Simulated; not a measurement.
# FeRh2S4, r2SCAN with spin-orbit coupling: a self-consistent calculation at fixed positions

Program: an electronic-structure code (development build), plane waves with its own PAW datasets. The cell is a known structure type with other elements put in, then strained and with its atoms displaced. It was generated, and needn't be a real material.

## Input

Lengths are in Å, energies in eV and positions fractional. Keys for the starting density, mixing and convergence are left out.

```yaml
crystal:
  lattice:
    - [3.560774, 0.023534, -0.007982]
    - [-1.760006, 3.064754, 0.003076]
    - [-0.026336, -0.003487, 11.807727]
  atoms:
    - { symbol: Fe, position: [0.017729, 0.999569, 0.498857] }
    - { symbol: Rh, position: [0.334247, 0.668463, 0.210783] }
    - { symbol: Rh, position: [0.659587, 0.318008, 0.78733] }
    - { symbol: S, position: [0.330331, 0.683012, 0.865848] }
    - { symbol: S, position: [0.664473, 0.341144, 0.131531] }
    - { symbol: S, position: [0.341655, 0.665178, 0.391166] }
    - { symbol: S, position: [0.671321, 0.336139, 0.604916] }
kpoints:
  mp_grid: { grid: [6, 6, 2], shift: [0.0, 0.5, 0.0] }
magnetization:
  noncollinear: true
  spin_orbit: true
scf:
  occupations: { method: fermi_dirac, width: 0.018 }
hamiltonian:
  pseudopotentials: { kind: paw_fr }
  xc: r2scan
basis:
  ecutwfc: 500
```

## Result

- Free energy: -20924.7967 eV per cell, -2989.2567 eV per atom (its zero depends on the PAW datasets)
- Energy extrapolated to zero smearing: -20924.7925 eV per cell
- Valence electrons: 74
- k-points at the start of the run: 36
- Spin: spinor wavefunctions, with every site's spin moment under 0.01 μB

Electrons near each atom are the smooth valence density's integral over a sphere (radii in Å: Fe 1.40, Rh 1.40, S 1.32). The spheres may overlap, only waves up to 11 Å⁻¹ are summed, and the values aren't ionic charges.

| Atom | Electrons |
|---|---|
| Fe 1 | 15.69 |
| Rh 2 | 16.67 |
| Rh 3 | 16.67 |
| S 4 | 5.58 |
| S 5 | 5.56 |
| S 6 | 5.59 |
| S 7 | 5.57 |

Long-wave Fourier components of the smooth valence density, as its integral over the cell times exp(-iG·r), in electrons:

| h k l | d, Å | Re | Im |
|---|---|---|---|
| 0 0 1 | 11.808 | -9.05 | -0.11 |
| 0 0 2 | 5.904 | -10.6 | -0.06 |
| 0 0 3 | 3.936 | -32.4 | -0.60 |
| 1 0 0 | 3.099 | -5.35 | -1.45 |
| 0 1 0 | 3.076 | -3.56 | -0.20 |
| 1 -1 0 | 3.064 | -5.25 | -1.21 |
| 1 0 -1 | 3.001 | 3.45 | 1.26 |
| 1 0 1 | 2.995 | -30.7 | 0.74 |
| 0 1 -1 | 2.977 | -31.0 | -0.85 |
| 0 1 1 | 2.977 | 4.51 | 1.05 |
| 1 -1 -1 | 2.969 | -30.8 | 2.14 |
| 1 -1 1 | 2.963 | 3.24 | 0.34 |
| 0 0 4 | 2.952 | 13.9 | 0.22 |
| 1 0 -2 | 2.749 | 20.0 | -0.97 |

A later search on this cell and these settings reached a lower state, so the state above isn't the ground state.
